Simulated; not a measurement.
# SnTiCo, HSE06: a self-consistent calculation at fixed positions

Program: an electronic-structure code (development build), plane waves with its own PAW datasets. The cell matches entry 1540334 of the Crystallography Open Database, at 0.979 times its volume per atom.

## Input

Lengths are in Å, energies in eV and positions fractional. Keys for the starting density, mixing and convergence are left out.

```yaml
crystal:
  lattice:
    - [0.0, 2.983664, 2.983664]
    - [2.983664, 0.0, 2.983664]
    - [2.983664, 2.983664, 0.0]
  atoms:
    - { symbol: Sn, position: [0.5, 0.5, 0.5] }
    - { symbol: Ti, position: [0.25, 0.25, 0.25] }
    - { symbol: Co, position: [0.0, 0.0, 0.0] }
kpoints:
  mp_grid: { grid: [3, 3, 3], shift: [0, 0, 0] }
magnetization:
  spin_polarized: false
scf:
  occupations: { method: fermi_dirac }
hamiltonian:
  pseudopotentials: { kind: paw }
  xc: hse06
basis:
  ecutwfc: 420
```

## Result

The hybrid ran on the mesh above. Its free energy and density were then corrected to a 5×5×5 mesh, by adding the change that a PBE run showed between the two meshes.

- Free energy: -13649.6646 eV per cell, -4549.8882 eV per atom (its zero depends on the PAW datasets)
- Valence electrons: 43
- k-points at the start of the run: 4
- Spin: not polarised

Electrons near each atom are the smooth valence density's integral over a sphere (radii in Å: Sn 1.40, Ti 1.40, Co 1.39). The spheres may overlap, only waves up to 11 Å⁻¹ are summed, and the values aren't ionic charges.

| Atom | Electrons |
|---|---|
| Sn 1 | 12.56 |
| Ti 2 | 11.21 |
| Co 3 | 16.69 |

Long-wave Fourier components of the smooth valence density, as its integral over the cell times exp(-iG·r), in electrons:

| h k l | d, Å | Re | Im |
|---|---|---|---|
| 0 0 1 | 3.445 | 4.37 | -7.98 |
| 0 1 0 | 3.445 | 4.37 | -7.98 |
| 1 0 0 | 3.445 | 4.37 | -7.98 |
| 1 1 1 | 3.445 | 4.37 | 7.98 |
| 0 1 1 | 2.984 | 13.5 | 0.00 |
| 1 0 1 | 2.984 | 13.5 | 0.00 |
| 1 1 0 | 2.984 | 13.5 | 0.00 |
| 0 1 -1 | 2.110 | 20.7 | 0.00 |
| 1 0 -1 | 2.110 | 20.7 | 0.00 |
| 1 1 2 | 2.110 | 20.7 | 0.00 |
| 1 -1 0 | 2.110 | 20.7 | 0.00 |
| 1 2 1 | 2.110 | 20.7 | 0.00 |
| 2 1 1 | 2.110 | 20.7 | 0.00 |
| 0 1 2 | 1.799 | 4.20 | 4.08 |

A later search on this cell and these settings reached a state 14 meV per atom lower, so the state above isn't the ground state.
